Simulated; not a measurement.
# Pt6Sn6, r2SCAN: a self-consistent calculation at fixed positions

Program: an electronic-structure code (development build), plane waves with its own PAW datasets. The cell is a slab in vacuum. It was generated, and needn't be a real material.

## Input

Lengths are in Å, energies in eV and positions fractional. Keys for the starting density, mixing and convergence are left out.

```yaml
crystal:
  lattice:
    - [5.514319, 0.0, 0.0]
    - [-0.013133, 4.147618, 0.0]
    - [0.0, 0.0, 26.71919831]
  atoms:
    - { symbol: Pt, position: [0.999155, 0.08393, 0.31876739] }
    - { symbol: Pt, position: [0.009026, 0.598539, 0.45365453] }
    - { symbol: Pt, position: [0.02303, 0.108498, 0.58835316] }
    - { symbol: Pt, position: [0.510263, 0.079136, 0.31812332] }
    - { symbol: Pt, position: [0.527275, 0.600457, 0.45399877] }
    - { symbol: Pt, position: [0.524735, 0.124159, 0.58738124] }
    - { symbol: Sn, position: [0.24208, 0.595695, 0.36489567] }
    - { symbol: Sn, position: [0.267456, 0.113924, 0.49796737] }
    - { symbol: Sn, position: [0.281019, 0.616481, 0.63643552] }
    - { symbol: Sn, position: [0.755701, 0.086929, 0.41096862] }
    - { symbol: Sn, position: [0.781395, 0.591777, 0.54408608] }
    - { symbol: Sn, position: [0.779086, 0.110668, 0.68187668] }
kpoints:
  mp_grid: { grid: [3, 4, 1], shift: [0.5, 0.5, 0.0] }
magnetization:
  spin_polarized: false
scf:
  occupations: { method: fermi_dirac, width: 0.0734 }
  lower_state_search: "off"
hamiltonian:
  pseudopotentials: { kind: paw }
  xc: r2scan
efield:
  axis: 3
  dipole_correction: true
  amplitude: -0.203
basis:
  ecutwfc: 500
```

## Result

- Free energy: -111454.8465 eV per cell, -9287.9039 eV per atom (its zero depends on the PAW datasets)
- Energy extrapolated to zero smearing: -111454.7840 eV per cell
- Valence electrons: 192
- k-points at the start of the run: 6
- Spin: not polarised

Electrons near each atom are the smooth valence density's integral over a sphere (radii in Å: Pt 1.40, Sn 1.40). The spheres may overlap, only waves up to 11 Å⁻¹ are summed, and the values aren't ionic charges.

| Atom | Electrons |
|---|---|
| Pt 1 | 16.89 |
| Pt 2 | 17.18 |
| Pt 3 | 17.11 |
| Pt 4 | 16.85 |
| Pt 5 | 17.16 |
| Pt 6 | 17.10 |
| Sn 7 | 12.20 |
| Sn 8 | 12.28 |
| Sn 9 | 12.15 |
| Sn 10 | 12.29 |
| Sn 11 | 12.31 |
| Sn 12 | 12.02 |

Long-wave Fourier components of the smooth valence density, as its integral over the cell times exp(-iG·r), in electrons:

| h k l | d, Å | Re | Im |
|---|---|---|---|
| 0 0 1 | 26.719 | -143 | -15.0 |
| 0 0 2 | 13.360 | 40.6 | 9.66 |
| 0 0 3 | 8.906 | 27.4 | 9.47 |
| 0 0 4 | 6.680 | -26.4 | -16.5 |
| 1 0 0 | 5.514 | 2.08 | 2.86 |
| 1 0 1 | 5.401 | -7.32 | -0.93 |
| 1 0 -1 | 5.401 | 4.82 | -1.34 |
| 0 0 5 | 5.344 | -3.31 | -1.81 |
| 1 0 2 | 5.097 | 2.68 | 0.21 |
| 1 0 -2 | 5.097 | -3.12 | -0.78 |
| 1 0 3 | 4.688 | 6.65 | -4.19 |
| 1 0 -3 | 4.688 | -5.38 | -1.93 |
| 0 0 6 | 4.453 | 7.84 | 29.9 |
| 1 0 4 | 4.253 | -8.42 | 6.58 |

This state isn't known to be the ground state.
